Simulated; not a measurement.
# Y3Ag2Mg3, r2SCAN: a self-consistent calculation at fixed positions

Program: an electronic-structure code (development build), plane waves with its own PAW datasets. The cell is a crystal's, with a point defect. It was generated, and needn't be a real material.

## Input

Lengths are in Å, energies in eV and positions fractional. Keys for the starting density, mixing and convergence are left out.

```yaml
crystal:
  lattice:
    - [3.760182, 6.488999, 0.012291]
    - [-3.632523, 6.415295, -0.062737]
    - [0.040525, -0.015732, 3.968485]
  atoms:
    - { symbol: "Y", position: [0.618733, 0.406952, 0.488952] }
    - { symbol: "Y", position: [0.388495, 0.004317, 0.497926] }
    - { symbol: "Y", position: [0.99056, 0.589305, 0.506449] }
    - { symbol: Ag, position: [0.352469, 0.339349, 0.000672] }
    - { symbol: Ag, position: [0.007104, 0.987501, 0.509801] }
    - { symbol: Mg, position: [0.279943, 0.724372, 0.00263] }
    - { symbol: Mg, position: [0.775822, 0.983634, 0.039316] }
    - { symbol: Mg, position: [0.974951, 0.258575, 0.957662] }
kpoints:
  mp_grid: { grid: [3, 3, 5], shift: [0.0, 0.5, 0.5] }
magnetization:
  spin_polarized: false
scf:
  occupations: { method: fermi_dirac }
  lower_state_search: "off"
hamiltonian:
  pseudopotentials: { kind: paw }
  xc: r2scan
basis:
  ecutwfc: 500
```

## Result

- Free energy: -32566.5692 eV per cell, -4070.8212 eV per atom (its zero depends on the PAW datasets)
- Energy extrapolated to zero smearing: -32566.4542 eV per cell
- Valence electrons: 101
- k-points at the start of the run: 23
- Spin: not polarised

Electrons near each atom are the smooth valence density's integral over a sphere (radii in Å: Y 1.40, Ag 1.40, Mg 1.40). The spheres may overlap, only waves up to 11 Å⁻¹ are summed, and the values aren't ionic charges.

| Atom | Electrons |
|---|---|
| Y 1 | 8.86 |
| Y 2 | 8.78 |
| Y 3 | 8.80 |
| Ag 4 | 18.25 |
| Ag 5 | 18.35 |
| Mg 6 | 9.09 |
| Mg 7 | 9.08 |
| Mg 8 | 9.12 |

Long-wave Fourier components of the smooth valence density, as its integral over the cell times exp(-iG·r), in electrons:

| h k l | d, Å | Re | Im |
|---|---|---|---|
| 1 0 0 | 6.469 | 11.1 | -12.3 |
| 1 1 0 | 6.451 | 15.6 | 13.8 |
| 0 1 0 | 6.358 | 8.89 | -12.9 |
| 0 0 1 | 3.968 | 3.12 | 0.59 |
| 2 1 0 | 3.750 | 12.5 | -3.32 |
| 1 -1 0 | 3.695 | 13.3 | 0.58 |
| 1 2 0 | 3.685 | 11.4 | 1.79 |
| 1 0 1 | 3.403 | -10.6 | -6.72 |
| 0 1 -1 | 3.399 | -13.2 | -10.4 |
| 1 1 -1 | 3.392 | -9.64 | 13.6 |
| 1 1 1 | 3.367 | -2.41 | 14.1 |
| 1 0 -1 | 3.362 | -13.6 | -12.9 |
| 0 1 1 | 3.334 | -9.47 | -12.2 |
| 2 0 0 | 3.234 | 9.66 | 19.5 |

This state isn't known to be the ground state.
